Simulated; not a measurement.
# Hg3Tl, a composed functional: a self-consistent calculation at fixed positions

Program: an electronic-structure code (development build), plane waves with its own PAW datasets. The cell matches entry 1523185 of the Crystallography Open Database, at 1.014 times its volume per atom.

## Input

Lengths are in Å, energies in eV and positions fractional. Keys for the starting density, mixing and convergence are left out.

```yaml
crystal:
  lattice:
    - [4.64492, 0.0, 0.0]
    - [0.0, 4.64492, 0.0]
    - [0.0, 0.0, 4.64492]
  atoms:
    - { symbol: Hg, position: [0.0, 0.5, 0.5] }
    - { symbol: Hg, position: [0.5, 0.0, 0.5] }
    - { symbol: Hg, position: [0.5, 0.5, 0.0] }
    - { symbol: Tl, position: [0.0, 0.0, 0.0] }
kpoints:
  mp_grid: { grid: [4, 4, 4], shift: [0.0, 0.0, 0.0] }
magnetization:
  spin_polarized: false
scf:
  occupations: { method: fermi_dirac, width: 0.0142 }
  lower_state_search: "off"
hamiltonian:
  pseudopotentials: { kind: paw }
  xc: { exchange: { rpbe: 0.48, b88: 0.52 }, correlation: pbe }
basis:
  ecutwfc: 420
```

## Result

- Free energy: -53000.2756 eV per cell, -13250.0689 eV per atom (its zero depends on the PAW datasets)
- Energy extrapolated to zero smearing: -53000.2737 eV per cell
- Valence electrons: 73
- k-points at the start of the run: 10
- Spin: not polarised

Electrons near each atom are the smooth valence density's integral over a sphere (radii in Å: Hg 1.40, Tl 1.40). The spheres may overlap, only waves up to 11 Å⁻¹ are summed, and the values aren't ionic charges.

| Atom | Electrons |
|---|---|
| Hg 1 | 18.53 |
| Hg 2 | 18.53 |
| Hg 3 | 18.53 |
| Tl 4 | 11.23 |

Long-wave Fourier components of the smooth valence density, as its integral over the cell times exp(-iG·r), in electrons:

| h k l | d, Å | Re | Im |
|---|---|---|---|
| 0 0 1 | 4.645 | -6.53 | 0.00 |
| 0 1 0 | 4.645 | -6.53 | 0.00 |
| 1 0 0 | 4.645 | -6.53 | 0.00 |
| 0 1 1 | 3.284 | -5.86 | 0.00 |
| 0 1 -1 | 3.284 | -5.86 | 0.00 |
| 1 0 1 | 3.284 | -5.86 | 0.00 |
| 1 0 -1 | 3.284 | -5.86 | 0.00 |
| 1 1 0 | 3.284 | -5.86 | 0.00 |
| 1 -1 0 | 3.284 | -5.86 | 0.00 |
| 1 1 1 | 2.682 | 39.9 | 0.00 |
| 1 1 -1 | 2.682 | 39.9 | 0.00 |
| 1 -1 1 | 2.682 | 39.9 | 0.00 |
| 1 -1 -1 | 2.682 | 39.9 | 0.00 |
| 0 0 2 | 2.322 | 33.8 | 0.00 |

This state isn't known to be the ground state.
